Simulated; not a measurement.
# Br7Lu6, PBE: a self-consistent calculation at fixed positions

Program: an electronic-structure code (development build), plane waves with its own PAW datasets. The cell is a known structure type with other elements put in, at an estimated volume. It was generated, and needn't be a real material.

## Input

Lengths are in Å, energies in eV and positions fractional. Keys for the starting density, mixing and convergence are left out.

```yaml
crystal:
  lattice:
    - [0.0, 3.756375, 0.0]
    - [10.186183, -1.878187, 0.0]
    - [-3.552007, 1.878187, -9.62038]
  atoms:
    - { symbol: Br, position: [0.3958, 0.8451, 0.0535] }
    - { symbol: Br, position: [0.6042, 0.1549, 0.9465] }
    - { symbol: Br, position: [0.1638, 0.4909, 0.1633] }
    - { symbol: Br, position: [0.8362, 0.5091, 0.8367] }
    - { symbol: Lu, position: [0.1305, 0.6833, 0.4223] }
    - { symbol: Lu, position: [0.8695, 0.3167, 0.5777] }
    - { symbol: Lu, position: [0.3171, 0.9927, 0.3585] }
    - { symbol: Lu, position: [0.6829, 0.0073, 0.6415] }
    - { symbol: Lu, position: [0.7736, 0.7003, 0.1531] }
    - { symbol: Lu, position: [0.2264, 0.2997, 0.8469] }
    - { symbol: Br, position: [0.5, 0.5, 0.5] }
    - { symbol: Br, position: [0.0524, 0.8347, 0.7299] }
    - { symbol: Br, position: [0.9476, 0.1653, 0.2701] }
kpoints:
  mp_grid: { grid: [5, 2, 2], shift: [0.0, 0.0, 0.0] }
magnetization:
  spin_polarized: false
scf:
  occupations: { method: fermi_dirac }
  lower_state_search: "off"
hamiltonian:
  pseudopotentials: { kind: paw }
  xc: pbe
basis:
  ecutwfc: 420
```

## Result

- Free energy: -107891.5629 eV per cell, -8299.3510 eV per atom (its zero depends on the PAW datasets)
- Energy extrapolated to zero smearing: -107891.4101 eV per cell
- Valence electrons: 199
- k-points at the start of the run: 12
- Spin: not polarised

Electrons near each atom are the smooth valence density's integral over a sphere (radii in Å: Br 1.40, Lu 1.40). The spheres may overlap, only waves up to 11 Å⁻¹ are summed, and the values aren't ionic charges.

| Atom | Electrons |
|---|---|
| Br 1 | 6.14 |
| Br 2 | 6.14 |
| Br 3 | 6.18 |
| Br 4 | 6.18 |
| Lu 5 | 22.84 |
| Lu 6 | 22.84 |
| Lu 7 | 22.80 |
| Lu 8 | 22.80 |
| Lu 9 | 22.87 |
| Lu 10 | 22.87 |
| Br 11 | 6.16 |
| Br 12 | 6.11 |
| Br 13 | 6.11 |

Long-wave Fourier components of the smooth valence density, as its integral over the cell times exp(-iG·r), in electrons:

| h k l | d, Å | Re | Im |
|---|---|---|---|
| 0 0 1 | 9.620 | -34.3 | 0.00 |
| 0 1 0 | 9.556 | 8.33 | 0.00 |
| 0 1 -1 | 8.386 | -66.0 | 0.00 |
| 0 1 1 | 5.843 | 33.4 | 0.00 |
| 0 1 -2 | 5.057 | -25.2 | 0.00 |
| 0 2 -1 | 5.029 | 12.8 | 0.00 |
| 0 0 2 | 4.810 | -1.40 | 0.00 |
| 0 2 0 | 4.778 | -14.5 | 0.00 |
| 0 2 -2 | 4.193 | -16.5 | 0.00 |
| 0 1 2 | 3.800 | -4.48 | 0.00 |
| 0 2 1 | 3.788 | -54.3 | 0.00 |
| 1 0 0 | 3.666 | 17.2 | 0.00 |
| 1 -1 1 | 3.666 | 17.2 | 0.00 |
| 1 -1 0 | 3.576 | -24.1 | 0.00 |

This state isn't known to be the ground state.
